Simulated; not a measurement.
# Co2MnSn, PBE0: a self-consistent calculation at fixed positions

Program: an electronic-structure code (development build), plane waves with its own PAW datasets. The cell is a known structure type with other elements put in, at an estimated volume. It was generated, and needn't be a real material.

## Input

Lengths are in Å, energies in eV and positions fractional. Keys for the starting density, mixing and convergence are left out.

```yaml
crystal:
  lattice:
    - [0.0, 3.052032, 3.052032]
    - [3.052032, 0.0, 3.052032]
    - [3.052032, 3.052032, 0.0]
  atoms:
    - { symbol: Co, position: [0.25, 0.25, 0.25] }
    - { symbol: Co, position: [0.75, 0.75, 0.75] }
    - { symbol: Mn, position: [0.0, 0.0, 0.0] }
    - { symbol: Sn, position: [0.5, 0.5, 0.5] }
kpoints:
  mp_grid: { grid: [3, 3, 3], shift: [0, 0, 0] }
magnetization:
  spin_polarized: false
scf:
  occupations: { method: fermi_dirac }
hamiltonian:
  pseudopotentials: { kind: paw }
  xc: pbe0
basis:
  ecutwfc: 420
```

## Result

The hybrid ran on the mesh above. Its free energy and density were then corrected to a 5×5×5 mesh, by adding the change that a PBE run showed between the two meshes.

- Free energy: -20169.2589 eV per cell, -5042.3147 eV per atom (its zero depends on the PAW datasets)
- Valence electrons: 63
- k-points at the start of the run: 4
- Spin: not polarised

Electrons near each atom are the smooth valence density's integral over a sphere (radii in Å: Co 1.39, Mn 1.40, Sn 1.40). The spheres may overlap, only waves up to 11 Å⁻¹ are summed, and the values aren't ionic charges.

| Atom | Electrons |
|---|---|
| Co 1 | 16.74 |
| Co 2 | 16.74 |
| Mn 3 | 14.40 |
| Sn 4 | 12.51 |

Long-wave Fourier components of the smooth valence density, as its integral over the cell times exp(-iG·r), in electrons:

| h k l | d, Å | Re | Im |
|---|---|---|---|
| 0 0 1 | 3.524 | 2.11 | 0.00 |
| 0 1 0 | 3.524 | 2.11 | 0.00 |
| 1 0 0 | 3.524 | 2.11 | 0.00 |
| 1 1 1 | 3.524 | 2.11 | 0.00 |
| 0 1 1 | 3.052 | -6.87 | 0.00 |
| 1 0 1 | 3.052 | -6.87 | 0.00 |
| 1 1 0 | 3.052 | -6.87 | 0.00 |
| 1 2 1 | 2.158 | 34.2 | 0.00 |
| 2 1 1 | 2.158 | 34.2 | 0.00 |
| 0 1 -1 | 2.158 | 34.2 | 0.00 |
| 1 0 -1 | 2.158 | 34.2 | 0.00 |
| 1 1 2 | 2.158 | 34.2 | 0.00 |
| 1 -1 0 | 2.158 | 34.2 | 0.00 |
| 0 1 2 | 1.840 | 2.18 | 0.00 |

This state isn't known to be the ground state.
